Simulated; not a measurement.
# Rh4As12, a composed functional +U: a self-consistent calculation at fixed positions

Program: an electronic-structure code (development build), plane waves with its own PAW datasets. The cell is strained, with displaced atoms. It was generated, and needn't be a real material.

## Input

Lengths are in Å, energies in eV and positions fractional. Keys for the starting density, mixing and convergence are left out.

```yaml
crystal:
  lattice:
    - [-4.279308, 4.251895, 4.194881]
    - [4.381545, -4.201414, 4.246638]
    - [4.157223, 4.079329, -4.1444]
  atoms:
    - { symbol: Rh, position: [0.499383, 0.502653, 0.501581] }
    - { symbol: Rh, position: [0.017614, 0.024499, 0.550448] }
    - { symbol: Rh, position: [0.493861, 0.995649, 0.972087] }
    - { symbol: Rh, position: [0.980994, 0.497359, 0.022394] }
    - { symbol: As, position: [0.45805, 0.166235, 0.373341] }
    - { symbol: As, position: [0.821867, 0.142455, 0.639774] }
    - { symbol: As, position: [0.522472, 0.872812, 0.658315] }
    - { symbol: As, position: [0.216036, 0.84612, 0.381133] }
    - { symbol: As, position: [0.332825, 0.496811, 0.152803] }
    - { symbol: As, position: [0.65821, 0.796502, 0.156805] }
    - { symbol: As, position: [0.628123, 0.503238, 0.820994] }
    - { symbol: As, position: [0.34956, 0.200719, 0.873448] }
    - { symbol: As, position: [0.164156, 0.348226, 0.494849] }
    - { symbol: As, position: [0.13722, 0.633435, 0.801248] }
    - { symbol: As, position: [0.824729, 0.625054, 0.499471] }
    - { symbol: As, position: [0.872022, 0.361501, 0.214902] }
kpoints:
  mp_grid: { grid: [3, 3, 3], shift: [0.0, 0.5, 0.5] }
magnetization:
  spin_polarized: false
scf:
  occupations: { method: gaussian, width: 0.0177 }
  lower_state_search: "off"
hamiltonian:
  pseudopotentials: { kind: paw }
  xc:
    exchange: { pbe: { weight: 1.0, kappa: 0.712, mu: 0.1768 } }
    correlation: pbe
  hubbard:
    projectors: all-electron-ortho-atomic
    sites: [{ species: Rh, l: d, u_eff: 0.59 }]
basis:
  ecutwfc: 420
```

## Result

- Free energy: -83485.2750 eV per cell, -5217.8297 eV per atom (its zero depends on the PAW datasets)
- Energy extrapolated to zero smearing: -83485.2749 eV per cell
- Valence electrons: 248
- k-points at the start of the run: 14
- Spin: not polarised

Electrons near each atom are the smooth valence density's integral over a sphere (radii in Å: Rh 1.40, As 1.40). The spheres may overlap, only waves up to 11 Å⁻¹ are summed, and the values aren't ionic charges.

| Atom | Electrons |
|---|---|
| Rh 1 | 17.27 |
| Rh 2 | 16.89 |
| Rh 3 | 16.58 |
| Rh 4 | 16.77 |
| As 5 | 14.21 |
| As 6 | 14.47 |
| As 7 | 14.43 |
| As 8 | 14.26 |
| As 9 | 14.25 |
| As 10 | 14.02 |
| As 11 | 14.43 |
| As 12 | 14.43 |
| As 13 | 14.30 |
| As 14 | 14.08 |
| As 15 | 14.28 |
| As 16 | 14.47 |

Eigenvalues of the Hubbard occupation matrices (for one spin):

- Rh 1 4d: 0.72 0.73 0.91 0.91 0.91
- Rh 2 4d: 0.72 0.72 0.90 0.91 0.93
- Rh 3 4d: 0.70 0.70 0.91 0.92 0.93
- Rh 4 4d: 0.71 0.72 0.90 0.91 0.93

Long-wave Fourier components of the smooth valence density, as the integral over the cell of the density times exp(-iG·r), in electrons:

| h k l | d, Å | Re | Im |
|---|---|---|---|
| 0 1 0 | 6.075 | -21.7 | -4.93 |
| 1 -1 0 | 6.049 | -10.5 | 1.62 |
| 1 0 0 | 5.965 | -17.7 | -4.73 |
| 1 0 -1 | 5.929 | -10.4 | 3.66 |
| 0 1 -1 | 5.891 | -15.1 | -8.26 |
| 0 0 1 | 5.875 | -23.7 | 6.90 |
| 1 -1 -1 | 4.267 | -36.0 | -1.92 |
| 1 1 -1 | 4.220 | -35.9 | -0.58 |
| 1 -1 1 | 4.164 | -34.8 | 4.30 |
| 1 -2 0 | 3.519 | -12.1 | 9.67 |
| 2 -1 -1 | 3.477 | -12.1 | -13.9 |
| 0 2 -1 | 3.474 | -20.0 | -8.04 |
| 1 1 0 | 3.470 | -22.8 | -7.12 |
| 0 1 1 | 3.465 | -13.5 | 13.1 |

This state isn't known to be the ground state.
